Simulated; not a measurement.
# S3Nb, r2SCAN: a self-consistent calculation at fixed positions

Program: an electronic-structure code (development build), plane waves with its own PAW datasets. The cell is a known structure type with other elements put in, then strained and with its atoms displaced. It was generated, and needn't be a real material.

## Input

Lengths are in Å, energies in eV and positions fractional. Keys for the starting density, mixing and convergence are left out.

```yaml
crystal:
  lattice:
    - [4.360505, -0.075191, -0.132332]
    - [-0.075191, 4.380529, 0.019304]
    - [-0.132332, 0.019304, 4.242506]
  atoms:
    - { symbol: S, position: [0.035381, 0.51461, 0.533884] }
    - { symbol: S, position: [0.500344, 0.993236, 0.513525] }
    - { symbol: S, position: [0.49379, 0.501606, 0.022557] }
    - { symbol: Nb, position: [0.015622, 0.976098, 0.983777] }
kpoints:
  mp_grid: { grid: [4, 4, 4], shift: [0.5, 0.0, 0.5] }
magnetization:
  spin_polarized: false
scf:
  occupations: { method: gaussian, width: 0.0178 }
  lower_state_search: "off"
hamiltonian:
  pseudopotentials: { kind: paw }
  xc: r2scan
basis:
  ecutwfc: 500
```

## Result

- Free energy: -7278.2345 eV per cell, -1819.5586 eV per atom (its zero depends on the PAW datasets)
- Energy extrapolated to zero smearing: -7278.2335 eV per cell
- Valence electrons: 31
- k-points at the start of the run: 32
- Spin: not polarised

Electrons near each atom are the smooth valence density's integral over a sphere (radii in Å: S 1.32, Nb 1.40). The spheres may overlap, only waves up to 11 Å⁻¹ are summed, and the values aren't ionic charges.

| Atom | Electrons |
|---|---|
| S 1 | 5.07 |
| S 2 | 5.07 |
| S 3 | 5.03 |
| Nb 4 | 10.73 |

Long-wave Fourier components of the smooth valence density, as the integral over the cell of the density times exp(-iG·r), in electrons:

| h k l | d, Å | Re | Im |
|---|---|---|---|
| 0 1 0 | 4.378 | 4.90 | 1.99 |
| 1 0 0 | 4.352 | 4.83 | -1.93 |
| 0 0 1 | 4.237 | 4.91 | 1.59 |
| 1 -1 0 | 3.141 | 3.98 | -1.18 |
| 1 0 -1 | 3.133 | 4.13 | -1.74 |
| 0 1 1 | 3.056 | 3.79 | 1.49 |
| 1 1 0 | 3.036 | 4.17 | 1.17 |
| 0 1 -1 | 3.033 | 4.09 | -0.04 |
| 1 0 1 | 2.947 | 4.23 | 1.15 |
| 1 -1 -1 | 2.585 | 10.7 | -1.37 |
| 1 1 -1 | 2.513 | 10.6 | 0.06 |
| 1 -1 1 | 2.465 | 10.0 | -1.70 |
| 1 1 1 | 2.425 | 9.59 | -0.25 |
| 0 2 0 | 2.189 | 7.55 | 1.18 |

This state isn't known to be the ground state.
